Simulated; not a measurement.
# Ta2Co6, PBE: a self-consistent calculation at fixed positions

Program: an electronic-structure code (development build), plane waves with its own PAW datasets. The cell is a known structure type with other elements put in, at an estimated volume. It was generated, and needn't be a real material.

## Input

Lengths are in Å, energies in eV and positions fractional. Keys for the starting density, mixing and convergence are left out.

```yaml
crystal:
  lattice:
    - [0.0, 3.34275725, 0.0]
    - [6.68551449, 0.0, 0.0]
    - [1.67137812, 1.67137812, -3.86955478]
  atoms:
    - { symbol: Ta, position: [0.0, 0.0, 0.0] }
    - { symbol: Ta, position: [0.0, 0.5, 0.0] }
    - { symbol: Co, position: [0.5, 0.25, 0.0], spin: 3, spin_axis: [0.3686, 0.3686, -0.85338] }
    - { symbol: Co, position: [0.5, 0.75, 0.0], spin: -3, spin_axis: [0.3686, 0.3686, -0.85338] }
    - { symbol: Co, position: [0.25, 0.375, 0.5], spin: 3, spin_axis: [0.3686, 0.3686, -0.85338] }
    - { symbol: Co, position: [0.25, 0.875, 0.5], spin: -3, spin_axis: [0.3686, 0.3686, -0.85338] }
    - { symbol: Co, position: [0.75, 0.125, 0.5], spin: 3, spin_axis: [0.3686, 0.3686, -0.85338] }
    - { symbol: Co, position: [0.75, 0.625, 0.5], spin: -3, spin_axis: [0.3686, 0.3686, -0.85338] }
kpoints:
  mp_grid: { grid: [6, 3, 5], shift: [0.5, 0.5, 0.5] }
magnetization:
  noncollinear: true
  spin_orbit: false
scf:
  occupations: { method: fermi_dirac }
hamiltonian:
  pseudopotentials: { kind: paw }
  xc: pbe
basis:
  ecutwfc: 420
```

## Result

- Free energy: -50620.8365 eV per cell, -6327.6046 eV per atom (its zero depends on the PAW datasets)
- Energy extrapolated to zero smearing: -50620.6868 eV per cell
- Valence electrons: 128
- k-points at the start of the run: 90 (the crystal's symmetry wasn't imposed)
- Spin: spinor wavefunctions
- Total spin moment of the cell: about (-1.6, -1.6, 3.6) μB

Electrons near each atom are the smooth valence density's integral over a sphere (radii in Å: Ta 1.40, Co 1.39). The spheres may overlap, only waves up to 11 Å⁻¹ are summed, and the values aren't ionic charges. The spin moments are the program's own, under a smooth weight round each atom that overlaps its neighbours', so an atom can show some of a neighbour's spin and they needn't add up to the total.

| Atom | Electrons | Spin moment (x, y, z), μB |
|---|---|---|
| Ta 1 | 11.91 | 0.04, 0.04, -0.09 |
| Ta 2 | 11.91 | 0.04, 0.04, -0.09 |
| Co 3 | 17.71 | -0.21, -0.21, 0.48 |
| Co 4 | 17.71 | -0.21, -0.21, 0.48 |
| Co 5 | 17.42 | -0.31, -0.31, 0.72 |
| Co 6 | 17.42 | -0.31, -0.31, 0.72 |
| Co 7 | 17.42 | -0.31, -0.31, 0.72 |
| Co 8 | 17.42 | -0.31, -0.31, 0.72 |

Long-wave Fourier components of the smooth valence density, as the integral over the cell of the density times exp(-iG·r), in electrons:

| h k l | d, Å | Re | Im |
|---|---|---|---|
| 0 0 1 | 3.870 | -11.2 | 0.00 |
| 1 0 0 | 3.069 | -12.0 | 0.00 |
| 0 2 0 | 3.069 | -12.0 | 0.00 |
| 1 0 1 | 3.069 | -12.0 | 0.00 |
| 0 2 1 | 3.069 | -12.0 | 0.00 |
| 1 -2 0 | 2.364 | -12.3 | 0.00 |
| 1 2 1 | 2.364 | -12.3 | 0.00 |
| 1 0 -1 | 2.042 | -12.3 | 0.00 |
| 0 2 -1 | 2.042 | -12.3 | 0.00 |
| 1 0 2 | 2.042 | -12.3 | 0.00 |
| 0 2 2 | 2.042 | -12.3 | 0.00 |
| 1 2 0 | 2.017 | 64.6 | 0.00 |
| 1 -2 -1 | 2.017 | 64.6 | 0.00 |
| 1 -2 1 | 2.017 | 64.6 | 0.00 |

This state isn't known to be the ground state.
